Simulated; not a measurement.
# Hf4O7, PBEsol with spin-orbit coupling: a self-consistent calculation at fixed positions

Program: an electronic-structure code (development build), plane waves with its own PAW datasets. The cell is a crystal's, with a point defect. It was generated, and needn't be a real material.

## Input

Lengths are in Å, energies in eV and positions fractional. Keys for the starting density, mixing and convergence are left out.

```yaml
crystal:
  lattice:
    - [5.014228, 0.026278, -0.005618]
    - [0.026569, 5.11757, -0.034605]
    - [-0.833711, -0.039311, 5.145229]
  atoms:
    - { symbol: Hf, position: [0.259691, 0.033347, 0.200317] }
    - { symbol: Hf, position: [0.731011, 0.537613, 0.308459] }
    - { symbol: Hf, position: [0.724223, 0.957683, 0.794045] }
    - { symbol: Hf, position: [0.270522, 0.447299, 0.70847] }
    - { symbol: O, position: [0.073294, 0.34024, 0.344405] }
    - { symbol: O, position: [0.90123, 0.857171, 0.157902] }
    - { symbol: O, position: [0.936129, 0.642464, 0.682942] }
    - { symbol: O, position: [0.074019, 0.159506, 0.848334] }
    - { symbol: O, position: [0.576508, 0.253337, 0.014072] }
    - { symbol: O, position: [0.545005, 0.266881, 0.520616] }
    - { symbol: O, position: [0.455175, 0.760712, 0.993153] }
kpoints:
  mp_grid: { grid: [4, 4, 4], shift: [0.5, 0.5, 0.0] }
magnetization:
  noncollinear: true
  spin_orbit: true
scf:
  occupations: { method: fermi_dirac, width: 0.0117 }
hamiltonian:
  pseudopotentials: { kind: paw_fr }
  xc: pbesol
basis:
  ecutwfc: 420
```

## Result

- Free energy: -66408.1469 eV per cell, -6037.1043 eV per atom (its zero depends on the PAW datasets)
- Energy extrapolated to zero smearing: -66408.1469 eV per cell
- Valence electrons: 146
- k-points at the start of the run: 32
- Spin: spinor wavefunctions, with every site's spin moment under 0.01 μB

Electrons near each atom are the smooth valence density's integral over a sphere (radii in Å: Hf 1.40, O 0.95). The spheres may overlap, only waves up to 11 Å⁻¹ are summed, and the values aren't ionic charges.

| Atom | Electrons |
|---|---|
| Hf 1 | 24.46 |
| Hf 2 | 24.44 |
| Hf 3 | 24.54 |
| Hf 4 | 24.66 |
| O 5 | 5.88 |
| O 6 | 5.85 |
| O 7 | 5.86 |
| O 8 | 5.87 |
| O 9 | 5.79 |
| O 10 | 5.82 |
| O 11 | 5.79 |

Long-wave Fourier components of the smooth valence density, as its integral over the cell times exp(-iG·r), in electrons:

| h k l | d, Å | Re | Im |
|---|---|---|---|
| 0 0 1 | 5.144 | 5.47 | 1.75 |
| 0 1 0 | 5.117 | 0.23 | -6.81 |
| 1 0 0 | 4.949 | -6.42 | 2.76 |
| 1 0 -1 | 3.893 | -4.15 | -0.52 |
| 0 1 -1 | 3.653 | 28.0 | 6.62 |
| 0 1 1 | 3.603 | 30.3 | 4.00 |
| 1 1 0 | 3.572 | -21.6 | 2.44 |
| 1 -1 0 | 3.543 | 22.2 | -3.80 |
| 1 0 1 | 3.310 | -2.95 | -3.98 |
| 1 1 -1 | 3.123 | 65.6 | 1.03 |
| 1 -1 -1 | 3.074 | 59.0 | 5.80 |
| 1 -1 1 | 2.783 | -55.6 | 5.27 |
| 1 1 1 | 2.775 | -53.3 | -6.93 |
| 0 0 2 | 2.572 | -46.1 | 1.24 |

This state isn't known to be the ground state.
